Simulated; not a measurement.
# Sc2Cu2, PBE with spin-orbit coupling: a self-consistent calculation at fixed positions

Program: an electronic-structure code (development build), plane waves with its own PAW datasets. The cell is strained, with displaced atoms. It was generated, and needn't be a real material.

## Input

Lengths are in Å, energies in eV and positions fractional. Keys for the starting density, mixing and convergence are left out.

```yaml
crystal:
  lattice:
    - [6.409906, -0.055485, -0.007138]
    - [-0.027743, 3.319779, 0.060935]
    - [-0.003569, 0.060935, 3.253594]
  atoms:
    - { symbol: Sc, position: [0.254238, 0.515495, 0.514177] }
    - { symbol: Sc, position: [0.748626, 0.505553, 0.516424] }
    - { symbol: Cu, position: [0.009848, 0.00222, 0.000889], spin: 1, spin_axis: [0.99996, -0.00866, -0.00111] }
    - { symbol: Cu, position: [0.506433, 0.010234, 0.989538], spin: 1, spin_axis: [0.99996, -0.00866, -0.00111] }
kpoints:
  mp_grid: { grid: [3, 5, 6], shift: [0.5, 0.5, 0.5] }
magnetization:
  noncollinear: true
  spin_orbit: true
scf:
  occupations: { method: fermi_dirac, width: 0.0108 }
hamiltonian:
  pseudopotentials: { kind: paw_fr }
  xc: pbe
basis:
  ecutwfc: 420
```

## Result

- Free energy: -17523.8712 eV per cell, -4380.9678 eV per atom (its zero depends on the PAW datasets)
- Energy extrapolated to zero smearing: -17523.8707 eV per cell
- Valence electrons: 60
- k-points at the start of the run: 90
- Spin: spinor wavefunctions, with every site's spin moment under 0.01 μB

Electrons near each atom are the smooth valence density's integral over a sphere (radii in Å: Sc 1.40, Cu 1.40). The spheres may overlap, only waves up to 11 Å⁻¹ are summed, and the values aren't ionic charges.

| Atom | Electrons |
|---|---|
| Sc 1 | 9.55 |
| Sc 2 | 9.53 |
| Cu 3 | 18.51 |
| Cu 4 | 18.54 |

Long-wave Fourier components of the smooth valence density, as its integral over the cell times exp(-iG·r), in electrons:

| h k l | d, Å | Re | Im |
|---|---|---|---|
| 1 0 0 | 6.409 | -0.36 | -0.38 |
| 0 1 0 | 3.318 | 16.7 | -0.28 |
| 0 0 1 | 3.252 | 16.8 | 2.22 |
| 2 0 0 | 3.205 | 16.6 | -2.84 |
| 1 -1 0 | 2.967 | -0.18 | -1.05 |
| 1 1 0 | 2.926 | 0.64 | 0.38 |
| 1 0 -1 | 2.902 | 0.36 | 0.75 |
| 1 0 1 | 2.898 | 0.10 | -1.35 |
| 0 1 1 | 2.367 | 35.3 | -1.83 |
| 2 -1 0 | 2.325 | 34.9 | -1.12 |
| 2 1 0 | 2.286 | 34.2 | -4.33 |
| 2 0 -1 | 2.284 | 34.3 | -2.55 |
| 2 0 1 | 2.281 | 34.3 | -2.89 |
| 0 1 -1 | 2.280 | 34.4 | -1.44 |

This state isn't known to be the ground state.
